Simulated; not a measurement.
# H8Na2Ga2, PBE: a self-consistent calculation at fixed positions

Program: an electronic-structure code (development build), plane waves with its own PAW datasets. The cell is strained, with displaced atoms. It was generated, and needn't be a real material.

## Input

Lengths are in Å, energies in eV and positions fractional. Keys for the starting density, mixing and convergence are left out.

```yaml
crystal:
  lattice:
    - [3.490626, 3.229973, -0.03193]
    - [3.556835, -3.301989, 0.016162]
    - [0.015816, 0.052472, -6.999103]
  atoms:
    - { symbol: H, position: [0.182055, 0.216658, 0.75327] }
    - { symbol: H, position: [0.831824, 0.785758, 0.247847] }
    - { symbol: H, position: [0.223321, 0.153405, 0.231355] }
    - { symbol: H, position: [0.803148, 0.830177, 0.75673] }
    - { symbol: H, position: [0.698295, 0.3088, 0.562696] }
    - { symbol: H, position: [0.304751, 0.713685, 0.092278] }
    - { symbol: H, position: [0.289956, 0.699893, 0.426841] }
    - { symbol: H, position: [0.676611, 0.331135, 0.921957] }
    - { symbol: Na, position: [0.366314, 0.639235, 0.750526] }
    - { symbol: Na, position: [0.631322, 0.358027, 0.249751] }
    - { symbol: Ga, position: [0.864744, 0.157001, 0.747789] }
    - { symbol: Ga, position: [0.13926, 0.827609, 0.251743] }
kpoints:
  mp_grid: { grid: [4, 4, 3], shift: [0.0, 0.0, 0.0] }
magnetization:
  spin_polarized: false
scf:
  occupations: { method: fermi_dirac }
  lower_state_search: "off"
hamiltonian:
  pseudopotentials: { kind: paw }
  xc: pbe
basis:
  ecutwfc: 420
```

## Result

- Free energy: -10666.5270 eV per cell, -888.8773 eV per atom (its zero depends on the PAW datasets)
- Energy extrapolated to zero smearing: -10666.5270 eV per cell
- Valence electrons: 52
- k-points at the start of the run: 26
- Spin: not polarised

Electrons near each atom are the smooth valence density's integral over a sphere (radii in Å: H 0.66, Na 1.40, Ga 1.40). The spheres may overlap, only waves up to 11 Å⁻¹ are summed, and the values aren't ionic charges.

| Atom | Electrons |
|---|---|
| H 1 | 0.69 |
| H 2 | 0.72 |
| H 3 | 0.66 |
| H 4 | 0.66 |
| H 5 | 0.67 |
| H 6 | 0.76 |
| H 7 | 0.71 |
| H 8 | 0.67 |
| Na 9 | 8.19 |
| Na 10 | 8.21 |
| Ga 11 | 12.41 |
| Ga 12 | 12.80 |

Long-wave Fourier components of the smooth valence density, as the integral over the cell of the density times exp(-iG·r), in electrons:

| h k l | d, Å | Re | Im |
|---|---|---|---|
| 0 0 1 | 6.998 | -0.17 | -0.17 |
| 0 1 0 | 4.839 | 1.56 | 0.60 |
| 1 0 0 | 4.742 | 3.97 | -0.42 |
| 0 1 -1 | 3.995 | -8.29 | -0.53 |
| 0 1 1 | 3.966 | 8.09 | 0.58 |
| 1 0 1 | 3.951 | -6.84 | 0.20 |
| 1 0 -1 | 3.900 | 6.20 | -0.41 |
| 1 1 0 | 3.523 | 34.2 | 0.90 |
| 0 0 2 | 3.499 | -34.9 | -0.14 |
| 1 -1 0 | 3.265 | -7.46 | -0.21 |
| 1 1 1 | 3.153 | 3.37 | -0.16 |
| 1 1 -1 | 3.141 | -4.10 | -0.17 |
| 1 -1 1 | 2.976 | -29.7 | 1.17 |
| 1 -1 -1 | 2.942 | 30.3 | -1.50 |

This state isn't known to be the ground state.
